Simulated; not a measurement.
# Li4S2O8, BLYP: a self-consistent calculation at fixed positions

Program: an electronic-structure code (development build), plane waves with its own PAW datasets. The cell matches entry 1544345 of the Crystallography Open Database, at 0.999 times its volume per atom.

## Input

Lengths are in Å, energies in eV and positions fractional. Keys for the starting density, mixing and convergence are left out.

```yaml
crystal:
  lattice:
    - [2.671588, 3.964648, 0.0]
    - [2.671588, -3.964648, 0.0]
    - [0.0, 0.0, -6.026916]
  atoms:
    - { symbol: Li, position: [0.5, 0.5, 0.0] }
    - { symbol: Li, position: [0.5, 0.5, 0.5] }
    - { symbol: Li, position: [0.195, 0.805, 0.75] }
    - { symbol: Li, position: [0.805, 0.195, 0.25] }
    - { symbol: S, position: [0.857, 0.143, 0.75] }
    - { symbol: S, position: [0.143, 0.857, 0.25] }
    - { symbol: O, position: [0.246, 0.754, 0.4425] }
    - { symbol: O, position: [0.754, 0.246, 0.9425] }
    - { symbol: O, position: [0.754, 0.246, 0.5575] }
    - { symbol: O, position: [0.246, 0.754, 0.0575] }
    - { symbol: O, position: [0.7354, 0.8134, 0.75] }
    - { symbol: O, position: [0.2646, 0.1866, 0.25] }
    - { symbol: O, position: [0.8134, 0.7354, 0.25] }
    - { symbol: O, position: [0.1866, 0.2646, 0.75] }
kpoints:
  mp_grid: { grid: [4, 4, 3], shift: [0.5, 0.5, 0.0] }
magnetization:
  spin_polarized: false
scf:
  occupations: { method: cold, width: 0.0495 }
  lower_state_search: "off"
hamiltonian:
  pseudopotentials: { kind: paw }
  xc: blyp
basis:
  ecutwfc: 420
```

## Result

- Free energy: -7192.5036 eV per cell, -513.7503 eV per atom (its zero depends on the PAW datasets)
- Energy extrapolated to zero smearing: -7192.5036 eV per cell
- Valence electrons: 72
- k-points at the start of the run: 12
- Spin: not polarised

Electrons near each atom are the smooth valence density's integral over a sphere (radii in Å: Li 1.40, S 1.32, O 0.95). The spheres may overlap, only waves up to 11 Å⁻¹ are summed, and the values aren't ionic charges.

| Atom | Electrons |
|---|---|
| Li 1 | 3.27 |
| Li 2 | 3.27 |
| Li 3 | 3.38 |
| Li 4 | 3.38 |
| S 5 | 11.04 |
| S 6 | 11.04 |
| O 7 | 6.10 |
| O 8 | 6.10 |
| O 9 | 6.10 |
| O 10 | 6.10 |
| O 11 | 6.02 |
| O 12 | 6.02 |
| O 13 | 6.02 |
| O 14 | 6.02 |

Long-wave Fourier components of the smooth valence density, as the integral over the cell of the density times exp(-iG·r), in electrons:

| h k l | d, Å | Re | Im |
|---|---|---|---|
| 0 1 0 | 4.431 | 5.28 | 0.00 |
| 1 0 0 | 4.431 | 5.28 | 0.00 |
| 1 -1 0 | 3.965 | -2.91 | 0.00 |
| 0 1 1 | 3.570 | 8.49 | 0.00 |
| 0 1 -1 | 3.570 | -8.49 | 0.00 |
| 1 0 1 | 3.570 | -8.49 | 0.00 |
| 1 0 -1 | 3.570 | 8.49 | 0.00 |
| 1 -1 1 | 3.312 | -11.9 | 0.00 |
| 1 -1 -1 | 3.312 | 11.9 | 0.00 |
| 0 0 2 | 3.014 | -8.77 | 0.00 |
| 1 1 0 | 2.672 | 11.3 | 0.00 |
| 0 1 2 | 2.492 | -8.54 | 0.00 |
| 0 1 -2 | 2.492 | -8.54 | 0.00 |
| 1 0 2 | 2.492 | -8.54 | 0.00 |

This state isn't known to be the ground state.
